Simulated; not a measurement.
# Zr4Li4Ag4, a composed functional: a self-consistent calculation at fixed positions

Program: an electronic-structure code (development build), plane waves with its own PAW datasets. The cell is a known structure type with other elements put in, at an estimated volume. It was generated, and needn't be a real material.

## Input

Lengths are in Å, energies in eV and positions fractional. Keys for the starting density, mixing and convergence are left out.

```yaml
crystal:
  lattice:
    - [6.810229, 0.0, 0.0]
    - [0.0, 4.055391, 0.0]
    - [0.0, 0.0, 7.415445]
  atoms:
    - { symbol: Zr, position: [0.0173, 0.25, 0.6967] }
    - { symbol: Zr, position: [0.4827, 0.75, 0.1967] }
    - { symbol: Zr, position: [0.5173, 0.25, 0.8033] }
    - { symbol: Zr, position: [0.9827, 0.75, 0.3033] }
    - { symbol: Li, position: [0.2592, 0.25, 0.3887] }
    - { symbol: Li, position: [0.2408, 0.75, 0.8887] }
    - { symbol: Li, position: [0.7592, 0.25, 0.1113] }
    - { symbol: Li, position: [0.7408, 0.75, 0.6113] }
    - { symbol: Ag, position: [0.144, 0.25, 0.0661] }
    - { symbol: Ag, position: [0.356, 0.75, 0.5661] }
    - { symbol: Ag, position: [0.644, 0.25, 0.4339] }
    - { symbol: Ag, position: [0.856, 0.75, 0.9339] }
kpoints:
  mp_grid: { grid: [3, 5, 3], shift: [0.5, 0.5, 0.0] }
magnetization:
  spin_polarized: false
scf:
  occupations: { method: fermi_dirac }
  lower_state_search: "off"
hamiltonian:
  pseudopotentials: { kind: paw }
  xc: { exchange: r2scan, correlation: pbe }
basis:
  ecutwfc: 500
```

## Result

- Free energy: -48009.6392 eV per cell, -4000.8033 eV per atom (its zero depends on the PAW datasets)
- Energy extrapolated to zero smearing: -48009.4783 eV per cell
- Valence electrons: 136
- k-points at the start of the run: 12
- Spin: not polarised

Electrons near each atom are the smooth valence density's integral over a sphere (radii in Å: Zr 1.40, Li 1.40, Ag 1.40). The spheres may overlap, only waves up to 11 Å⁻¹ are summed, and the values aren't ionic charges.

| Atom | Electrons |
|---|---|
| Zr 1 | 9.87 |
| Zr 2 | 9.87 |
| Zr 3 | 9.87 |
| Zr 4 | 9.87 |
| Li 5 | 3.28 |
| Li 6 | 3.28 |
| Li 7 | 3.28 |
| Li 8 | 3.28 |
| Ag 9 | 18.28 |
| Ag 10 | 18.28 |
| Ag 11 | 18.28 |
| Ag 12 | 18.28 |

Long-wave Fourier components of the smooth valence density, as its integral over the cell times exp(-iG·r), in electrons:

| h k l | d, Å | Re | Im |
|---|---|---|---|
| 1 0 1 | 5.016 | 25.3 | 0.00 |
| 1 0 -1 | 5.016 | 25.3 | 0.00 |
| 0 0 2 | 3.708 | 17.4 | 0.00 |
| 0 1 1 | 3.558 | -1.72 | 0.00 |
| 0 1 -1 | 3.558 | 1.72 | 0.00 |
| 2 0 0 | 3.405 | 5.06 | 0.00 |
| 1 0 2 | 3.256 | -24.8 | 0.00 |
| 1 0 -2 | 3.256 | 24.8 | 0.00 |
| 1 1 1 | 3.154 | -30.9 | 0.00 |
| 1 1 -1 | 3.154 | -30.9 | 0.00 |
| 1 -1 1 | 3.154 | 30.9 | 0.00 |
| 1 -1 -1 | 3.154 | 30.9 | 0.00 |
| 2 0 1 | 3.095 | -14.9 | 0.00 |
| 2 0 -1 | 3.095 | 14.9 | 0.00 |

This state isn't known to be the ground state.
